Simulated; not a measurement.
# H4PtNa2, PBE: a self-consistent calculation at fixed positions

Program: an electronic-structure code (development build), plane waves with its own PAW datasets. The cell is strained, with displaced atoms. It was generated, and needn't be a real material.

## Input

Lengths are in Å, energies in eV and positions fractional. Keys for the starting density, mixing and convergence are left out.

```yaml
crystal:
  lattice:
    - [-2.634228, 2.656745, 3.428733]
    - [2.670356, -2.695928, 3.487099]
    - [2.646825, 2.708525, -3.4591]
  atoms:
    - { symbol: H, position: [0.224618, 0.210061, 0.428562] }
    - { symbol: H, position: [0.225785, 0.800663, 0.005753] }
    - { symbol: H, position: [0.786211, 0.795465, 0.57349] }
    - { symbol: H, position: [0.787792, 0.21184, 0.015996] }
    - { symbol: Pt, position: [0.005461, 0.98209, 0.002407] }
    - { symbol: Na, position: [0.750726, 0.228735, 0.492369] }
    - { symbol: Na, position: [0.266843, 0.766054, 0.496261] }
kpoints:
  mp_grid: { grid: [4, 4, 5], shift: [0.0, 0.0, 0.5] }
magnetization:
  spin_polarized: false
scf:
  occupations: { method: fermi_dirac }
  lower_state_search: "off"
hamiltonian:
  pseudopotentials: { kind: paw }
  xc: pbe
basis:
  ecutwfc: 420
```

## Result

- Free energy: -15561.6760 eV per cell, -2223.0966 eV per atom (its zero depends on the PAW datasets)
- Energy extrapolated to zero smearing: -15561.6760 eV per cell
- Valence electrons: 40
- k-points at the start of the run: 42
- Spin: not polarised

Electrons near each atom are the smooth valence density's integral over a sphere (radii in Å: H 0.66, Pt 1.40, Na 1.40). The spheres may overlap, only waves up to 11 Å⁻¹ are summed, and the values aren't ionic charges.

| Atom | Electrons |
|---|---|
| H 1 | 0.73 |
| H 2 | 0.80 |
| H 3 | 0.72 |
| H 4 | 0.69 |
| Pt 5 | 17.49 |
| Na 6 | 8.23 |
| Na 7 | 8.24 |

Long-wave Fourier components of the smooth valence density, as its integral over the cell times exp(-iG·r), in electrons:

| h k l | d, Å | Re | Im |
|---|---|---|---|
| 0 1 -1 | 4.262 | 13.1 | 1.81 |
| 0 1 0 | 4.237 | 16.5 | 1.56 |
| 1 0 0 | 4.216 | 13.7 | -0.45 |
| 1 0 -1 | 4.194 | 15.1 | -0.32 |
| 0 0 1 | 3.786 | -1.30 | -0.82 |
| 1 -1 0 | 3.768 | -1.40 | -0.94 |
| 1 1 -1 | 3.458 | 1.47 | 2.11 |
| 1 -1 1 | 2.683 | 19.8 | -1.92 |
| 1 -1 -1 | 2.659 | 19.7 | -2.66 |
| 0 2 -1 | 2.567 | 21.1 | 2.12 |
| 1 1 -2 | 2.554 | 21.3 | -0.27 |
| 1 1 0 | 2.552 | 21.3 | 0.18 |
| 2 0 -1 | 2.528 | 21.1 | -2.35 |
| 0 1 -2 | 2.271 | 8.41 | 1.10 |

This state isn't known to be the ground state.
